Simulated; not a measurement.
# F6FeSn, a composed functional: a self-consistent calculation at fixed positions

Program: an electronic-structure code (development build), plane waves with its own PAW datasets. The cell matches entry 1537432 of the Crystallography Open Database, at 0.968 times its volume per atom.

## Input

Lengths are in Å, energies in eV and positions fractional. Keys for the starting density, mixing and convergence are left out.

```yaml
crystal:
  lattice:
    - [2.60684083, 1.50506227, 4.63757479]
    - [-2.60684083, 1.50506227, 4.63757479]
    - [0.0, -3.01012455, 4.63757479]
  atoms:
    - { symbol: F, position: [0.421, 0.809, 0.019] }
    - { symbol: F, position: [0.019, 0.421, 0.809] }
    - { symbol: F, position: [0.809, 0.019, 0.421] }
    - { symbol: F, position: [0.579, 0.191, 0.981] }
    - { symbol: F, position: [0.981, 0.579, 0.191] }
    - { symbol: F, position: [0.191, 0.981, 0.579] }
    - { symbol: Fe, position: [0.5, 0.5, 0.5] }
    - { symbol: Sn, position: [0.0, 0.0, 0.0] }
kpoints:
  mp_grid: { grid: [2, 2, 2], shift: [0, 0, 0] }
magnetization:
  spin_polarized: false
scf:
  occupations: { method: fermi_dirac }
hamiltonian:
  pseudopotentials: { kind: paw }
  xc: { preset: r2scan0, exx: 0.166 }
basis:
  ecutwfc: 500
```

## Result

The hybrid ran on the mesh above. Its free energy and density were then corrected to a 4×4×4 mesh, by adding the change that an r2SCAN run showed between the two meshes.

- Free energy: -15378.6921 eV per cell, -1922.3365 eV per atom (its zero depends on the PAW datasets)
- Valence electrons: 72
- k-points at the start of the run: 4
- Spin: not polarised

Electrons near each atom are the smooth valence density's integral over a sphere (radii in Å: F 0.96, Fe 1.40, Sn 1.40). The spheres may overlap, only waves up to 11 Å⁻¹ are summed, and the values aren't ionic charges.

| Atom | Electrons |
|---|---|
| F 1 | 6.74 |
| F 2 | 6.74 |
| F 3 | 6.74 |
| F 4 | 6.74 |
| F 5 | 6.74 |
| F 6 | 6.74 |
| Fe 7 | 14.45 |
| Sn 8 | 12.73 |

Long-wave Fourier components of the smooth valence density, as its integral over the cell times exp(-iG·r), in electrons:

| h k l | d, Å | Re | Im |
|---|---|---|---|
| 1 1 1 | 4.638 | -2.64 | 0.00 |
| 0 1 0 | 4.295 | 3.05 | 0.00 |
| 0 0 1 | 4.295 | 3.05 | 0.00 |
| 1 0 0 | 4.295 | 3.05 | 0.00 |
| 0 1 1 | 3.787 | 17.6 | 0.00 |
| 1 0 1 | 3.787 | 17.6 | 0.00 |
| 1 1 0 | 3.787 | 17.6 | 0.00 |
| 1 2 1 | 2.755 | 21.7 | 0.00 |
| 1 1 2 | 2.755 | 21.7 | 0.00 |
| 2 1 1 | 2.755 | 21.7 | 0.00 |
| 0 1 -1 | 2.607 | 4.09 | 0.00 |
| 1 0 -1 | 2.607 | 4.09 | 0.00 |
| 1 -1 0 | 2.607 | 4.09 | 0.00 |
| 1 2 2 | 2.369 | -7.82 | 0.00 |

This state isn't known to be the ground state.
